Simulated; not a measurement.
# Cu2Bi4O8Pd, PBE: a self-consistent calculation at fixed positions

Program: an electronic-structure code (development build), plane waves with its own PAW datasets. The cell is a crystal's, with a point defect. It was generated, and needn't be a real material.

## Input

Lengths are in Å, energies in eV and positions fractional. Keys for the starting density, mixing and convergence are left out.

```yaml
crystal:
  lattice:
    - [0.002655, 0.00959, 6.045137]
    - [4.516148, -4.475234, 3.017508]
    - [4.491128, 4.452869, -3.013633]
  atoms:
    - { symbol: Cu, position: [0.179454, 0.0047, 0.002007], spin: 1.0 }
    - { symbol: Cu, position: [0.676876, 0.013774, 0.994818], spin: 1.0 }
    - { symbol: Bi, position: [0.374135, 0.840377, 0.53088] }
    - { symbol: Bi, position: [0.177302, 0.498936, 0.855959] }
    - { symbol: Bi, position: [0.640595, 0.169844, 0.482717] }
    - { symbol: Bi, position: [0.801856, 0.476118, 0.143599] }
    - { symbol: O, position: [0.820586, 0.919788, 0.281971] }
    - { symbol: O, position: [0.752208, 0.708286, 0.868506] }
    - { symbol: O, position: [0.448581, 0.084488, 0.744487] }
    - { symbol: O, position: [0.548201, 0.333545, 0.098611] }
    - { symbol: O, position: [0.248078, 0.103898, 0.295386] }
    - { symbol: O, position: [0.389679, 0.72253, 0.137614] }
    - { symbol: O, position: [0.034938, 0.902975, 0.712851] }
    - { symbol: O, position: [0.964077, 0.316317, 0.889075] }
    - { symbol: Pd, position: [0.200751, 0.563713, 0.498945], spin: 1.0 }
kpoints:
  mp_grid: { grid: [4, 3, 3], shift: [0.0, 0.5, 0.0] }
magnetization:
  spin_polarized: true
scf:
  occupations: { method: fermi_dirac }
hamiltonian:
  pseudopotentials: { kind: paw }
  xc: pbe
total_charge: -1
basis:
  ecutwfc: 420
```

## Result

- Free energy: -74327.7452 eV per cell, -4955.1830 eV per atom (its zero depends on the PAW datasets)
- Energy extrapolated to zero smearing: -74327.6676 eV per cell
- Valence electrons: 165
- k-points at the start of the run: 19
- Spin: collinear
- Total spin moment of the cell: about 0.0 μB

Electrons near each atom are the smooth valence density's integral over a sphere (radii in Å: Cu 1.40, Bi 1.40, O 0.95, Pd 1.40). The spheres may overlap, only waves up to 11 Å⁻¹ are summed, and the values aren't ionic charges. The spin moments are the program's own, from other spheres that don't overlap.

| Atom | Electrons | Spin moment, μB |
|---|---|---|
| Cu 1 | 18.84 | 0.04 |
| Cu 2 | 19.41 | -0.02 |
| Bi 3 | 12.79 | 0.00 |
| Bi 4 | 12.78 | 0.00 |
| Bi 5 | 12.64 | 0.00 |
| Bi 6 | 12.80 | 0.00 |
| O 7 | 5.56 | 0.00 |
| O 8 | 5.54 | 0.00 |
| O 9 | 5.73 | 0.00 |
| O 10 | 5.72 | 0.00 |
| O 11 | 5.58 | 0.00 |
| O 12 | 5.56 | 0.01 |
| O 13 | 5.53 | 0.01 |
| O 14 | 5.58 | 0.01 |
| Pd 15 | 17.39 | 0.00 |

Long-wave Fourier components of the smooth valence density, as its integral over the cell times exp(-iG·r), in electrons:

| h k l | d, Å | Re | Im |
|---|---|---|---|
| 0 1 0 | 6.360 | 19.7 | 2.66 |
| 0 0 1 | 6.329 | 22.1 | 1.73 |
| 1 1 0 | 5.021 | -0.36 | 11.7 |
| 1 0 -1 | 5.017 | -3.02 | 11.3 |
| 1 0 0 | 5.015 | -3.59 | -12.1 |
| 1 1 -1 | 5.000 | 2.02 | -10.3 |
| 0 1 1 | 4.504 | 9.93 | -8.10 |
| 0 1 -1 | 4.469 | 18.0 | -9.80 |
| 1 -1 -1 | 3.354 | 25.4 | -3.22 |
| 1 2 0 | 3.352 | 10.2 | -3.56 |
| 1 1 1 | 3.347 | -17.0 | -25.0 |
| 1 -1 0 | 3.346 | -26.6 | 3.41 |
| 1 0 -2 | 3.341 | -14.2 | -21.5 |
| 1 2 -1 | 3.338 | -14.6 | 4.74 |

This state isn't known to be the ground state.
